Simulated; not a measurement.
# NSr, a composed functional: a self-consistent calculation at fixed positions

Program: an electronic-structure code (development build), plane waves with its own PAW datasets. The system is an isolated atom, molecule or cluster in a periodic box.

## Input

Lengths are in Å, energies in eV and positions fractional. Keys for the starting density, mixing and convergence are left out.

```yaml
crystal:
  lattice:
    - [13.524498, 0.0, 0.0]
    - [0.0, 12.08129, 0.0]
    - [0.0, 0.0, 13.065952]
  atoms:
    - { symbol: "N", position: [0.584651, 0.176787, 0.535456] }
    - { symbol: Sr, position: [0.744478, 0.132298, 0.404798] }
kpoints:
  mp_grid: { grid: [1, 1, 1], shift: [0.0, 0.0, 0.0] }
magnetization:
  spin_polarized: false
scf:
  occupations: { method: fermi_dirac }
  lower_state_search: "off"
hamiltonian:
  pseudopotentials: { kind: paw }
  xc: { exchange: rpbe, correlation: lyp }
basis:
  ecutwfc: 420
```

## Result

- Free energy: -3930.9903 eV per cell, -1965.4952 eV per atom (its zero depends on the PAW datasets)
- Energy extrapolated to zero smearing: -3930.8226 eV per cell
- Valence electrons: 15
- k-points at the start of the run: 1
- Spin: not polarised

Electrons near each atom are the smooth valence density's integral over a sphere (radii in Å: N 1.02, Sr 1.40). The spheres may overlap, only waves up to 11 Å⁻¹ are summed, and the values aren't ionic charges.

| Atom | Electrons |
|---|---|
| N 1 | 4.21 |
| Sr 2 | 7.90 |

Long-wave Fourier components of the smooth valence density, as its integral over the cell times exp(-iG·r), in electrons:

| h k l | d, Å | Re | Im |
|---|---|---|---|
| 1 0 0 | 13.524 | -4.99 | 11.7 |
| 0 0 1 | 13.066 | -12.6 | -3.83 |
| 0 1 0 | 12.081 | 8.37 | -11.4 |
| 1 0 1 | 9.397 | 8.89 | -10.5 |
| 1 0 -1 | 9.397 | 0.52 | -8.74 |
| 1 1 0 | 9.010 | 6.44 | 11.1 |
| 1 -1 0 | 9.010 | -10.8 | 2.61 |
| 0 1 1 | 8.870 | -9.43 | 7.02 |
| 0 1 -1 | 8.870 | -4.48 | 12.4 |
| 1 1 1 | 7.417 | -3.07 | -12.8 |
| 1 1 -1 | 7.417 | -7.18 | -6.42 |
| 1 -1 1 | 7.417 | 12.8 | 0.90 |
| 1 -1 -1 | 7.417 | 5.66 | -4.05 |
| 2 0 0 | 6.762 | -5.37 | -4.90 |

This state isn't known to be the ground state.
